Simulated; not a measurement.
# SrN, r2SCAN: a self-consistent calculation at fixed positions

Program: an electronic-structure code (development build), plane waves with its own PAW datasets. The cell is a known structure type with other elements put in, then strained and with its atoms displaced. It was generated, and needn't be a real material.

## Input

Lengths are in Å, energies in eV and positions fractional. Keys for the starting density, mixing and convergence are left out.

```yaml
crystal:
  lattice:
    - [-0.006273, 2.550815, 2.535423]
    - [2.49936, 0.003513, 2.525638]
    - [2.523578, 2.565248, -0.020706]
  atoms:
    - { symbol: Sr, position: [0.049968, 0.977592, 0.97274] }
    - { symbol: "N", position: [0.504309, 0.479128, 0.487866] }
kpoints:
  mp_grid: { grid: [6, 6, 6], shift: [0.0, 0.5, 0.5] }
magnetization:
  spin_polarized: false
scf:
  occupations: { method: fermi_dirac }
  lower_state_search: "off"
hamiltonian:
  pseudopotentials: { kind: paw }
  xc: r2scan
basis:
  ecutwfc: 500
```

## Result

- Free energy: -3939.9762 eV per cell, -1969.9881 eV per atom (its zero depends on the PAW datasets)
- Energy extrapolated to zero smearing: -3939.9199 eV per cell
- Valence electrons: 15
- k-points at the start of the run: 108
- Spin: not polarised

Electrons near each atom are the smooth valence density's integral over a sphere (radii in Å: Sr 1.40, N 1.02). The spheres may overlap, only waves up to 11 Å⁻¹ are summed, and the values aren't ionic charges.

| Atom | Electrons |
|---|---|
| Sr 1 | 8.29 |
| N 2 | 4.68 |

Long-wave Fourier components of the smooth valence density, as the integral over the cell of the density times exp(-iG·r), in electrons:

| h k l | d, Å | Re | Im |
|---|---|---|---|
| 0 0 1 | 2.953 | 1.10 | 0.52 |
| 1 0 0 | 2.930 | 0.92 | -1.31 |
| 1 1 1 | 2.920 | 1.19 | -0.62 |
| 0 1 0 | 2.915 | 1.11 | 0.19 |
| 1 0 1 | 2.556 | 6.72 | -0.38 |
| 1 1 0 | 2.541 | 6.65 | -0.32 |
| 0 1 1 | 2.514 | 6.38 | 1.73 |
| 0 1 -1 | 1.806 | 3.31 | 0.04 |
| 1 1 2 | 1.799 | 3.19 | 0.69 |
| 2 1 1 | 1.798 | 3.17 | -0.26 |
| 1 0 -1 | 1.798 | 3.07 | -0.93 |
| 1 -1 0 | 1.786 | 3.02 | -0.96 |
| 1 2 1 | 1.776 | 3.08 | 0.71 |
| 1 0 2 | 1.545 | -0.14 | -0.12 |

This state isn't known to be the ground state.
